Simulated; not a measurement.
# Ge2Ag2Ba, PBE: a self-consistent calculation at fixed positions

Program: an electronic-structure code (development build), plane waves with its own PAW datasets. The cell matches entry 7209360 of the Crystallography Open Database, at 0.971 times its volume per atom.

## Input

Lengths are in Å, energies in eV and positions fractional. Keys for the starting density, mixing and convergence are left out.

```yaml
crystal:
  lattice:
    - [0.0, 4.53457, 0.0]
    - [4.53457, 0.0, 0.0]
    - [2.267285, 2.267285, -5.291982]
  atoms:
    - { symbol: Ge, position: [0.38, 0.38, 0.24] }
    - { symbol: Ge, position: [0.62, 0.62, 0.76] }
    - { symbol: Ag, position: [0.75, 0.25, 0.5] }
    - { symbol: Ag, position: [0.25, 0.75, 0.5] }
    - { symbol: Ba, position: [0.0, 0.0, 0.0] }
kpoints:
  mp_grid: { grid: [4, 4, 4], shift: [0.0, 0.0, 0.0] }
magnetization:
  spin_polarized: false
scf:
  occupations: { method: fermi_dirac }
  lower_state_search: "off"
hamiltonian:
  pseudopotentials: { kind: paw }
  xc: pbe
basis:
  ecutwfc: 420
```

## Result

- Free energy: -29722.2903 eV per cell, -5944.4581 eV per atom (its zero depends on the PAW datasets)
- Energy extrapolated to zero smearing: -29722.2639 eV per cell
- Valence electrons: 76
- k-points at the start of the run: 13
- Spin: not polarised

Electrons near each atom are the smooth valence density's integral over a sphere (radii in Å: Ge 1.40, Ag 1.40, Ba 1.40). The spheres may overlap, only waves up to 11 Å⁻¹ are summed, and the values aren't ionic charges.

| Atom | Electrons |
|---|---|
| Ge 1 | 13.01 |
| Ge 2 | 13.01 |
| Ag 3 | 18.17 |
| Ag 4 | 18.17 |
| Ba 5 | 7.38 |

Long-wave Fourier components of the smooth valence density, as its integral over the cell times exp(-iG·r), in electrons:

| h k l | d, Å | Re | Im |
|---|---|---|---|
| 0 0 1 | 5.292 | -24.6 | 0.00 |
| 0 1 0 | 4.168 | -11.0 | 0.00 |
| 0 1 1 | 4.168 | -11.0 | 0.00 |
| 1 0 0 | 4.168 | -11.0 | 0.00 |
| 1 0 1 | 4.168 | -11.0 | 0.00 |
| 1 1 1 | 3.206 | -2.57 | 0.00 |
| 1 -1 0 | 3.206 | -2.57 | 0.00 |
| 0 1 2 | 2.784 | 14.7 | 0.00 |
| 0 1 -1 | 2.784 | 14.7 | 0.00 |
| 1 0 2 | 2.784 | 14.7 | 0.00 |
| 1 0 -1 | 2.784 | 14.7 | 0.00 |
| 1 1 0 | 2.742 | 27.5 | 0.00 |
| 1 1 2 | 2.742 | 27.5 | 0.00 |
| 1 -1 1 | 2.742 | 27.5 | 0.00 |

This state isn't known to be the ground state.
